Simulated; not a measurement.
# Sn2Ti2Pt, r2SCAN +U: a self-consistent calculation at fixed positions

Program: an electronic-structure code (development build), plane waves with its own PAW datasets. The cell is a crystal's, with a point defect. It was generated, and needn't be a real material.

## Input

Lengths are in Å, energies in eV and positions fractional. Keys for the starting density, mixing and convergence are left out.

```yaml
crystal:
  lattice:
    - [-3.029409, 0.004029, 3.042003]
    - [3.037092, 0.001318, 3.049686]
    - [-0.002712, 6.089597, 0.005347]
  atoms:
    - { symbol: Sn, position: [0.019758, 0.9854, 0.481605] }
    - { symbol: Sn, position: [0.530832, 0.524525, 0.949732] }
    - { symbol: Ti, position: [0.981022, 0.990155, 0.010405] }
    - { symbol: Ti, position: [0.500203, 0.474707, 0.529894] }
    - { symbol: Pt, position: [0.000742, 0.482968, 0.246897] }
kpoints:
  mp_grid: { grid: [4, 4, 3], shift: [0.0, 0.0, 0.5] }
magnetization:
  spin_polarized: false
scf:
  occupations: { method: fermi_dirac }
  lower_state_search: "off"
hamiltonian:
  pseudopotentials: { kind: paw }
  xc: r2scan
  hubbard: { projectors: atomic, sites: [{ species: Ti, l: d, u_eff: 2.25 }] }
basis:
  ecutwfc: 500
```

## Result

- Free energy: -29619.1838 eV per cell, -5923.8368 eV per atom (its zero depends on the PAW datasets)
- Energy extrapolated to zero smearing: -29619.1529 eV per cell
- Valence electrons: 70
- k-points at the start of the run: 26
- Spin: not polarised

Electrons near each atom are the smooth valence density's integral over a sphere (radii in Å: Sn 1.40, Ti 1.40, Pt 1.40). The spheres may overlap, only waves up to 11 Å⁻¹ are summed, and the values aren't ionic charges.

| Atom | Electrons |
|---|---|
| Sn 1 | 12.48 |
| Sn 2 | 12.45 |
| Ti 3 | 10.71 |
| Ti 4 | 10.67 |
| Pt 5 | 17.33 |

Eigenvalues of the Hubbard occupation matrices (for one spin):

- Ti 3 3d: 0.15 0.25 0.39 0.49 0.56
- Ti 4 3d: 0.16 0.21 0.41 0.48 0.57

Long-wave Fourier components of the smooth valence density, as its integral over the cell times exp(-iG·r), in electrons:

| h k l | d, Å | Re | Im |
|---|---|---|---|
| 0 0 1 | 6.090 | -0.05 | -12.2 |
| 0 1 0 | 4.304 | -13.7 | 0.20 |
| 1 0 0 | 4.293 | 14.0 | 1.78 |
| 0 1 1 | 3.516 | -3.66 | 8.65 |
| 0 1 -1 | 3.514 | -0.85 | -4.14 |
| 1 0 1 | 3.512 | -2.30 | -14.5 |
| 1 0 -1 | 3.506 | -0.88 | 22.2 |
| 1 1 0 | 3.046 | 19.4 | -1.75 |
| 0 0 2 | 3.045 | 17.6 | 2.67 |
| 1 -1 0 | 3.033 | 19.8 | -1.59 |
| 1 1 1 | 2.726 | -1.25 | 9.90 |
| 1 1 -1 | 2.722 | -0.52 | -13.9 |
| 1 -1 1 | 2.716 | 1.04 | 14.8 |
| 1 -1 -1 | 2.714 | -1.37 | -9.24 |

This state isn't known to be the ground state.
